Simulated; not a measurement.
# Br6S2Pt, r2SCAN with spin-orbit coupling: a self-consistent calculation at fixed positions

Program: an electronic-structure code (development build), plane waves with its own PAW datasets. The cell is a known structure type with other elements put in, then strained and with its atoms displaced. It was generated, and needn't be a real material.

## Input

Lengths are in Å, energies in eV and positions fractional. Keys for the starting density, mixing and convergence are left out.

```yaml
crystal:
  lattice:
    - [4.582902, -0.015151, -0.013576]
    - [-0.579038, 7.288435, -0.061317]
    - [-1.241108, -2.312961, 8.30226]
  atoms:
    - { symbol: Br, position: [0.389513, 0.989894, 0.272451] }
    - { symbol: Br, position: [0.593055, 0.996894, 0.740129] }
    - { symbol: Br, position: [0.245743, 0.307316, 0.063621] }
    - { symbol: Br, position: [0.769925, 0.692179, 0.936799] }
    - { symbol: S, position: [0.195327, 0.279112, 0.289098] }
    - { symbol: S, position: [0.823648, 0.743798, 0.717788] }
    - { symbol: Pt, position: [0.484237, 0.51563, 0.489966] }
    - { symbol: Br, position: [0.201078, 0.355439, 0.661248] }
    - { symbol: Br, position: [0.82303, 0.639123, 0.348773] }
kpoints:
  mp_grid: { grid: [4, 3, 2], shift: [0.5, 0.5, 0.5] }
magnetization:
  noncollinear: true
  spin_orbit: true
scf:
  occupations: { method: fermi_dirac }
hamiltonian:
  pseudopotentials: { kind: paw_fr }
  xc: r2scan
basis:
  ecutwfc: 500
```

## Result

- Free energy: -31060.2549 eV per cell, -3451.1394 eV per atom (its zero depends on the PAW datasets)
- Energy extrapolated to zero smearing: -31060.2537 eV per cell
- Valence electrons: 72
- k-points at the start of the run: 12
- Spin: spinor wavefunctions, with every site's spin moment under 0.01 μB

Electrons near each atom are the smooth valence density's integral over a sphere (radii in Å: Br 1.40, S 1.32, Pt 1.40). The spheres may overlap, only waves up to 11 Å⁻¹ are summed, and the values aren't ionic charges.

| Atom | Electrons |
|---|---|
| Br 1 | 6.00 |
| Br 2 | 6.10 |
| Br 3 | 6.22 |
| Br 4 | 6.20 |
| S 5 | 5.49 |
| S 6 | 5.48 |
| Pt 7 | 17.04 |
| Br 8 | 6.06 |
| Br 9 | 6.15 |

Long-wave Fourier components of the smooth valence density, as its integral over the cell times exp(-iG·r), in electrons:

| h k l | d, Å | Re | Im |
|---|---|---|---|
| 0 0 1 | 8.278 | -15.9 | -0.76 |
| 0 1 0 | 7.001 | -17.1 | 1.99 |
| 0 1 -1 | 6.271 | 20.8 | -3.18 |
| 0 1 1 | 4.737 | 9.03 | 0.06 |
| 1 0 0 | 4.499 | -14.1 | -2.27 |
| 1 0 -1 | 4.274 | 21.0 | 1.01 |
| 0 0 2 | 4.139 | 1.22 | 2.85 |
| 0 1 -2 | 4.095 | -11.8 | 2.76 |
| 1 -1 0 | 4.022 | 23.9 | 1.84 |
| 1 0 1 | 3.694 | 4.18 | 2.17 |
| 1 1 -1 | 3.687 | -5.79 | 1.31 |
| 1 -1 1 | 3.625 | -14.0 | -2.59 |
| 1 -1 -1 | 3.611 | -3.35 | -1.97 |
| 0 2 -1 | 3.602 | -13.1 | 3.54 |

This state isn't known to be the ground state.
